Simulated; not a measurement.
# Cl2N2Ti2, a composed functional: a self-consistent calculation at fixed positions

Program: an electronic-structure code (development build), plane waves with its own PAW datasets. The cell matches entry 1537490 of the Crystallography Open Database, at 0.981 times its volume per atom.

## Input

Lengths are in Å, energies in eV and positions fractional. Keys for the starting density, mixing and convergence are left out.

```yaml
crystal:
  lattice:
    - [3.912282, 0.0, 0.0]
    - [0.0, 3.237545, 0.0]
    - [0.0, 0.0, 7.75401]
  atoms:
    - { symbol: Cl, position: [0.0, 0.0, 0.33] }
    - { symbol: Cl, position: [0.5, 0.5, 0.67] }
    - { symbol: "N", position: [0.0, 0.0, 0.95] }
    - { symbol: "N", position: [0.5, 0.5, 0.05] }
    - { symbol: Ti, position: [0.0, 0.5, 0.1], spin: 1.0 }
    - { symbol: Ti, position: [0.5, 0.0, 0.9], spin: 1.0 }
kpoints:
  mp_grid: { grid: [3, 3, 1], shift: [0, 0, 0] }
magnetization:
  spin_polarized: true
scf:
  occupations: { method: fermi_dirac }
hamiltonian:
  pseudopotentials: { kind: paw }
  xc: { preset: r2scan0, exx: 0.256 }
basis:
  ecutwfc: 500
```

## Result

The hybrid ran on the mesh above. Its free energy and density were then corrected to a 5×6×3 mesh, by adding the change that an r2SCAN run showed between the two meshes.

- Free energy: -7952.6533 eV per cell, -1325.4422 eV per atom (its zero depends on the PAW datasets)
- Valence electrons: 48
- k-points at the start of the run: 4
- Spin: collinear, with every site's spin moment under 0.01 μB

Electrons near each atom are the smooth valence density's integral over a sphere (radii in Å: Cl 1.28, N 1.02, Ti 1.40). The spheres may overlap, only waves up to 11 Å⁻¹ are summed, and the values aren't ionic charges.

| Atom | Electrons |
|---|---|
| Cl 1 | 6.30 |
| Cl 2 | 6.30 |
| N 3 | 5.11 |
| N 4 | 5.11 |
| Ti 5 | 11.60 |
| Ti 6 | 11.60 |

Long-wave Fourier components of the smooth valence density, as its integral over the cell times exp(-iG·r), in electrons:

| h k l | d, Å | Re | Im |
|---|---|---|---|
| 0 0 1 | 7.754 | 20.5 | 0.00 |
| 0 0 2 | 3.877 | 6.89 | 0.00 |
| 1 0 1 | 3.493 | 0.00 | -14.2 |
| 1 0 -1 | 3.493 | 0.00 | 14.2 |
| 0 1 1 | 2.988 | 0.00 | 4.24 |
| 0 1 -1 | 2.988 | 0.00 | -4.24 |
| 1 0 2 | 2.754 | 0.00 | -3.74 |
| 1 0 -2 | 2.754 | 0.00 | 3.74 |
| 0 0 3 | 2.585 | 5.31 | 0.00 |
| 1 1 0 | 2.494 | -1.10 | 0.00 |
| 1 -1 0 | 2.494 | -1.10 | 0.00 |
| 0 1 2 | 2.485 | 0.00 | 19.2 |
| 0 1 -2 | 2.485 | 0.00 | -19.2 |
| 1 1 1 | 2.374 | -6.21 | 0.00 |

This state isn't known to be the ground state. A hybrid can settle in a wrong state on a partly filled d or f shell, so these values are doubtful.
